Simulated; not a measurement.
# KCdO5N3, r2SCAN: a self-consistent calculation at fixed positions

Program: an electronic-structure code (development build), plane waves with its own PAW datasets. The cell is a crystal's, with a point defect. It was generated, and needn't be a real material.

## Input

Lengths are in Å, energies in eV and positions fractional. Keys for the starting density, mixing and convergence are left out.

```yaml
crystal:
  lattice:
    - [3.873972, 2.238183, 3.103561]
    - [-3.879296, 2.233994, 3.113216]
    - [-0.00629, -4.471045, 3.107574]
  atoms:
    - { symbol: K, position: [0.633116, 0.634412, 0.655064] }
    - { symbol: Cd, position: [0.136173, 0.095441, 0.132624] }
    - { symbol: O, position: [0.921354, 0.175057, 0.644106] }
    - { symbol: O, position: [0.164912, 0.704687, 0.913124] }
    - { symbol: "N", position: [0.108123, 0.171164, 0.575321] }
    - { symbol: "N", position: [0.559407, 0.113263, 0.177767] }
    - { symbol: "N", position: [0.14627, 0.5635, 0.161966] }
    - { symbol: O, position: [0.333691, 0.170496, 0.679075] }
    - { symbol: O, position: [0.664716, 0.304779, 0.154575] }
    - { symbol: O, position: [0.14723, 0.69051, 0.322714] }
kpoints:
  mp_grid: { grid: [4, 4, 4], shift: [0.0, 0.5, 0.0] }
magnetization:
  spin_polarized: false
scf:
  occupations: { method: fermi_dirac, width: 0.0159 }
  lower_state_search: "off"
hamiltonian:
  pseudopotentials: { kind: paw }
  xc: r2scan
total_charge: 1
basis:
  ecutwfc: 500
```

## Result

- Free energy: -13800.4631 eV per cell, -1380.0463 eV per atom (its zero depends on the PAW datasets)
- Energy extrapolated to zero smearing: -13800.4578 eV per cell
- Valence electrons: 73
- k-points at the start of the run: 32
- Spin: not polarised

Electrons near each atom are the smooth valence density's integral over a sphere (radii in Å: K 1.40, Cd 1.40, O 0.95, N 1.02). The spheres may overlap, only waves up to 11 Å⁻¹ are summed, and the values aren't ionic charges.

| Atom | Electrons |
|---|---|
| K 1 | 7.76 |
| Cd 2 | 18.48 |
| O 3 | 6.30 |
| O 4 | 5.51 |
| N 5 | 6.40 |
| N 6 | 5.32 |
| N 7 | 5.89 |
| O 8 | 5.73 |
| O 9 | 5.93 |
| O 10 | 6.24 |

Long-wave Fourier components of the smooth valence density, as its integral over the cell times exp(-iG·r), in electrons:

| h k l | d, Å | Re | Im |
|---|---|---|---|
| 0 1 0 | 5.452 | 10.6 | -13.6 |
| 1 0 0 | 5.444 | 13.7 | -19.0 |
| 0 0 1 | 5.444 | 7.61 | -9.49 |
| 1 -1 0 | 3.877 | 7.37 | -7.48 |
| 1 0 -1 | 3.875 | 12.5 | -1.96 |
| 0 1 -1 | 3.872 | 9.57 | 3.94 |
| 0 1 1 | 3.833 | 0.25 | -7.24 |
| 1 1 0 | 3.829 | 7.40 | -11.9 |
| 1 0 1 | 3.825 | -4.24 | -14.9 |
| 1 -1 -1 | 3.161 | 2.26 | -13.2 |
| 1 1 -1 | 3.156 | -0.32 | 7.37 |
| 1 -1 1 | 3.154 | -9.78 | 0.12 |
| 1 1 1 | 3.108 | 9.20 | -2.43 |
| 0 2 0 | 2.726 | -9.08 | -32.5 |

This state isn't known to be the ground state.
